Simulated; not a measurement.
# CaVC2O6, r2SCAN: a self-consistent calculation at fixed positions

Program: an electronic-structure code (development build), plane waves with its own PAW datasets. The cell is a known structure type with other elements put in, at an estimated volume. It was generated, and needn't be a real material.

## Input

Lengths are in Å, energies in eV and positions fractional. Keys for the starting density, mixing and convergence are left out.

```yaml
crystal:
  lattice:
    - [4.79505344, 0.0, 0.0]
    - [-2.39752672, 4.15263817, 0.0]
    - [-2.39752672, 1.38420903, 5.31885236]
  atoms:
    - { symbol: Ca, position: [0.0, 0.0, 0.0] }
    - { symbol: V, position: [0.5, 0.5, 0.5] }
    - { symbol: C, position: [0.7577, 0.2423, 0.2731] }
    - { symbol: C, position: [0.2423, 0.7577, 0.7269] }
    - { symbol: O, position: [0.0389, 0.279, 0.268] }
    - { symbol: O, position: [0.721, 0.4919, 0.268] }
    - { symbol: O, position: [0.5081, 0.9611, 0.268] }
    - { symbol: O, position: [0.9611, 0.721, 0.732] }
    - { symbol: O, position: [0.279, 0.5081, 0.732] }
    - { symbol: O, position: [0.4919, 0.0389, 0.732] }
kpoints:
  mp_grid: { grid: [5, 5, 4], shift: [0.5, 0.5, 0.5] }
magnetization:
  spin_polarized: false
scf:
  occupations: { method: fermi_dirac, width: 0.0591 }
  lower_state_search: "off"
hamiltonian:
  pseudopotentials: { kind: paw }
  xc: r2scan
basis:
  ecutwfc: 500
```

## Result

- Free energy: -8656.8376 eV per cell, -865.6838 eV per atom (its zero depends on the PAW datasets)
- Energy extrapolated to zero smearing: -8656.7624 eV per cell
- Valence electrons: 67
- k-points at the start of the run: 50
- Spin: not polarised

Electrons near each atom are the smooth valence density's integral over a sphere (radii in Å: Ca 1.40, V 1.40, C 1.06, O 0.95). The spheres may overlap, only waves up to 11 Å⁻¹ are summed, and the values aren't ionic charges.

| Atom | Electrons |
|---|---|
| Ca 1 | 8.49 |
| V 2 | 12.42 |
| C 3 | 6.03 |
| C 4 | 6.03 |
| O 5 | 6.03 |
| O 6 | 6.03 |
| O 7 | 6.03 |
| O 8 | 6.03 |
| O 9 | 6.03 |
| O 10 | 6.03 |

Long-wave Fourier components of the smooth valence density, as its integral over the cell times exp(-iG·r), in electrons:

| h k l | d, Å | Re | Im |
|---|---|---|---|
| 0 0 1 | 5.319 | -7.73 | 0.00 |
| 0 1 0 | 4.019 | -4.87 | 0.00 |
| 1 0 0 | 4.019 | -4.87 | 0.00 |
| 1 -1 -1 | 4.019 | -4.87 | 0.00 |
| 0 1 1 | 3.683 | 3.53 | 0.00 |
| 1 0 -1 | 3.683 | 3.53 | 0.00 |
| 1 -1 0 | 3.683 | 3.53 | 0.00 |
| 1 -1 -2 | 2.877 | 24.3 | 0.00 |
| 0 1 -1 | 2.877 | 24.3 | 0.00 |
| 1 0 1 | 2.877 | 24.3 | 0.00 |
| 0 0 2 | 2.659 | -14.8 | 0.00 |
| 0 1 2 | 2.530 | 1.22 | 0.00 |
| 1 0 -2 | 2.530 | 1.22 | 0.00 |
| 1 -1 1 | 2.530 | 1.22 | 0.00 |

This state isn't known to be the ground state.
